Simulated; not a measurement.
# RuNb, a composed functional: a self-consistent calculation at fixed positions

Program: an electronic-structure code (development build), plane waves with its own PAW datasets. The cell is a known structure type with other elements put in, then strained and with its atoms displaced. It was generated, and needn't be a real material.

## Input

Lengths are in Å, energies in eV and positions fractional. Keys for the starting density, mixing and convergence are left out.

```yaml
crystal:
  lattice:
    - [3.206482, -0.036146, -0.041035]
    - [-0.036146, 3.213162, -0.062151]
    - [-0.041035, -0.062151, 3.174568]
  atoms:
    - { symbol: Ru, position: [0.981505, 0.009352, 0.014333] }
    - { symbol: Nb, position: [0.503999, 0.468287, 0.493633] }
kpoints:
  mp_grid: { grid: [4, 4, 4], shift: [0, 0, 0] }
magnetization:
  spin_polarized: false
scf:
  occupations: { method: cold, width: 0.0232 }
hamiltonian:
  pseudopotentials: { kind: paw }
  xc: { exchange: pbesol, correlation: pbesol, exx: { coeff: 0.121 } }
basis:
  ecutwfc: 420
```

## Result

The hybrid ran on the mesh above. Its free energy and density were then corrected to a 6×6×6 mesh, by adding the change that a PBEsol run showed between the two meshes.

- Free energy: -10329.7859 eV per cell, -5164.8930 eV per atom (its zero depends on the PAW datasets)
- Valence electrons: 29
- k-points at the start of the run: 36
- Spin: not polarised

Electrons near each atom are the smooth valence density's integral over a sphere (radii in Å: Ru 1.40, Nb 1.40). The spheres may overlap, only waves up to 11 Å⁻¹ are summed, and the values aren't ionic charges.

| Atom | Electrons |
|---|---|
| Ru 1 | 15.28 |
| Nb 2 | 11.39 |

Long-wave Fourier components of the smooth valence density, as its integral over the cell times exp(-iG·r), in electrons:

| h k l | d, Å | Re | Im |
|---|---|---|---|
| 0 1 0 | 3.211 | 3.13 | -2.08 |
| 1 0 0 | 3.205 | 2.92 | 1.39 |
| 0 0 1 | 3.172 | 2.96 | -1.22 |
| 0 1 -1 | 2.302 | 11.7 | 0.96 |
| 1 -1 0 | 2.295 | 11.5 | 0.20 |
| 1 0 -1 | 2.285 | 11.5 | 1.14 |
| 1 1 0 | 2.242 | 11.2 | 1.17 |
| 1 0 1 | 2.225 | 11.2 | 0.24 |
| 0 1 1 | 2.213 | 10.9 | 0.04 |
| 1 1 -1 | 1.872 | 1.82 | 0.31 |
| 1 -1 1 | 1.868 | 1.87 | 1.01 |
| 1 -1 -1 | 1.851 | 1.75 | 2.11 |
| 1 1 1 | 1.793 | 1.78 | -0.77 |
| 0 2 0 | 1.605 | 5.66 | 0.42 |

This state isn't known to be the ground state.
